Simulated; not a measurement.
# Cs2FeF6Na, r2SCAN: a self-consistent calculation at fixed positions

Program: an electronic-structure code (development build), plane waves with its own PAW datasets. The cell is strained, with displaced atoms. It was generated, and needn't be a real material.

## Input

Lengths are in Å, energies in eV and positions fractional. Keys for the starting density, mixing and convergence are left out.

```yaml
crystal:
  lattice:
    - [-0.004207, 4.445319, 4.354242]
    - [4.307131, 0.028811, 4.321224]
    - [4.289434, 4.394603, 0.046508]
  atoms:
    - { symbol: Cs, position: [0.238835, 0.258475, 0.258059] }
    - { symbol: Cs, position: [0.739531, 0.738492, 0.768089] }
    - { symbol: Fe, position: [0.000708, 0.994274, 0.016925] }
    - { symbol: F, position: [0.784222, 0.216262, 0.24043] }
    - { symbol: F, position: [0.214214, 0.783802, 0.215446] }
    - { symbol: F, position: [0.230821, 0.769077, 0.760333] }
    - { symbol: F, position: [0.777472, 0.193433, 0.797664] }
    - { symbol: F, position: [0.201634, 0.22715, 0.764312] }
    - { symbol: F, position: [0.777189, 0.770198, 0.218976] }
    - { symbol: Na, position: [0.514348, 0.495486, 0.476934] }
kpoints:
  mp_grid: { grid: [4, 4, 4], shift: [0.0, 0.5, 0.5] }
magnetization:
  spin_polarized: false
scf:
  occupations: { method: fermi_dirac }
  lower_state_search: "off"
hamiltonian:
  pseudopotentials: { kind: paw }
  xc: r2scan
basis:
  ecutwfc: 500
```

## Result

- Free energy: -22214.3601 eV per cell, -2221.4360 eV per atom (its zero depends on the PAW datasets)
- Energy extrapolated to zero smearing: -22214.2287 eV per cell
- Valence electrons: 85
- k-points at the start of the run: 32
- Spin: not polarised

Electrons near each atom are the smooth valence density's integral over a sphere (radii in Å: Cs 1.40, Fe 1.40, F 0.96, Na 1.40). The spheres may overlap, only waves up to 11 Å⁻¹ are summed, and the values aren't ionic charges.

| Atom | Electrons |
|---|---|
| Cs 1 | 6.72 |
| Cs 2 | 6.72 |
| Fe 3 | 16.42 |
| F 4 | 6.74 |
| F 5 | 6.76 |
| F 6 | 6.70 |
| F 7 | 6.72 |
| F 8 | 6.73 |
| F 9 | 6.73 |
| Na 10 | 8.28 |

Long-wave Fourier components of the smooth valence density, as the integral over the cell of the density times exp(-iG·r), in electrons:

| h k l | d, Å | Re | Im |
|---|---|---|---|
| 1 0 0 | 5.044 | 13.8 | 0.82 |
| 1 1 1 | 5.038 | 12.2 | -1.06 |
| 0 1 0 | 4.994 | 12.7 | 0.65 |
| 0 0 1 | 4.967 | 12.3 | -2.57 |
| 1 0 1 | 4.405 | 24.0 | 0.16 |
| 1 1 0 | 4.314 | 23.8 | -0.51 |
| 0 1 1 | 4.300 | 23.1 | 1.71 |
| 2 1 1 | 3.111 | 15.4 | -3.92 |
| 1 -1 0 | 3.085 | 15.0 | 1.20 |
| 1 1 2 | 3.069 | 13.6 | 0.83 |
| 0 1 -1 | 3.054 | 14.9 | 1.31 |
| 1 2 1 | 3.050 | 13.9 | -0.13 |
| 1 0 -1 | 3.041 | 13.7 | 1.59 |
| 2 0 1 | 2.662 | 3.65 | -0.71 |

This state isn't known to be the ground state. Spin polarisation was switched off, and a magnetic state may lie much lower.
